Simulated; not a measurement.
# Ag, r2SCAN: a self-consistent calculation at fixed positions

Program: an electronic-structure code (development build), plane waves with its own PAW datasets. The cell is a known structure type with other elements put in, at an estimated volume. It was generated, and needn't be a real material.

## Input

Lengths are in Å, energies in eV and positions fractional. Keys for the starting density, mixing and convergence are left out.

```yaml
crystal:
  lattice:
    - [1.599066, 0.923222, 2.060566]
    - [-1.599066, 0.923222, 2.060566]
    - [0.0, -1.846445, 2.060566]
  atoms:
    - { symbol: Ag, position: [0.0, 0.0, 0.0] }
kpoints:
  mp_grid: { grid: [7, 7, 7], shift: [0.0, 0.0, 0.0] }
magnetization:
  spin_polarized: false
scf:
  occupations: { method: fermi_dirac }
  lower_state_search: "off"
hamiltonian:
  pseudopotentials: { kind: paw }
  xc: r2scan
basis:
  ecutwfc: 500
```

## Result

- Free energy: -7603.8152 eV per cell, -7603.8152 eV per atom (its zero depends on the PAW datasets)
- Energy extrapolated to zero smearing: -7603.8087 eV per cell
- Valence electrons: 19
- k-points at the start of the run: 44
- Spin: not polarised

Electrons near each atom are the smooth valence density's integral over a sphere (radii in Å: Ag 1.40). The spheres may overlap, only waves up to 11 Å⁻¹ are summed, and the values aren't ionic charges.

| Atom | Electrons |
|---|---|
| Ag 1 | 18.10 |

Long-wave Fourier components of the smooth valence density, as its integral over the cell times exp(-iG·r), in electrons:

| h k l | d, Å | Re | Im |
|---|---|---|---|
| 0 0 1 | 2.528 | 10.9 | 0.00 |
| 0 1 0 | 2.528 | 10.9 | 0.00 |
| 1 0 0 | 2.528 | 10.9 | 0.00 |
| 1 0 1 | 2.063 | 8.74 | 0.00 |
| 1 1 0 | 2.063 | 8.74 | 0.00 |
| 0 1 1 | 2.063 | 8.74 | 0.00 |
| 1 1 1 | 2.061 | 8.72 | 0.00 |
| 0 1 -1 | 1.599 | 5.80 | 0.00 |
| 1 0 -1 | 1.599 | 5.80 | 0.00 |
| 1 -1 0 | 1.599 | 5.80 | 0.00 |
| 1 1 -1 | 1.351 | 3.89 | 0.00 |
| 1 -1 1 | 1.351 | 3.89 | 0.00 |
| 1 -1 -1 | 1.351 | 3.89 | 0.00 |
| 1 1 2 | 1.350 | 3.88 | 0.00 |

This state isn't known to be the ground state.
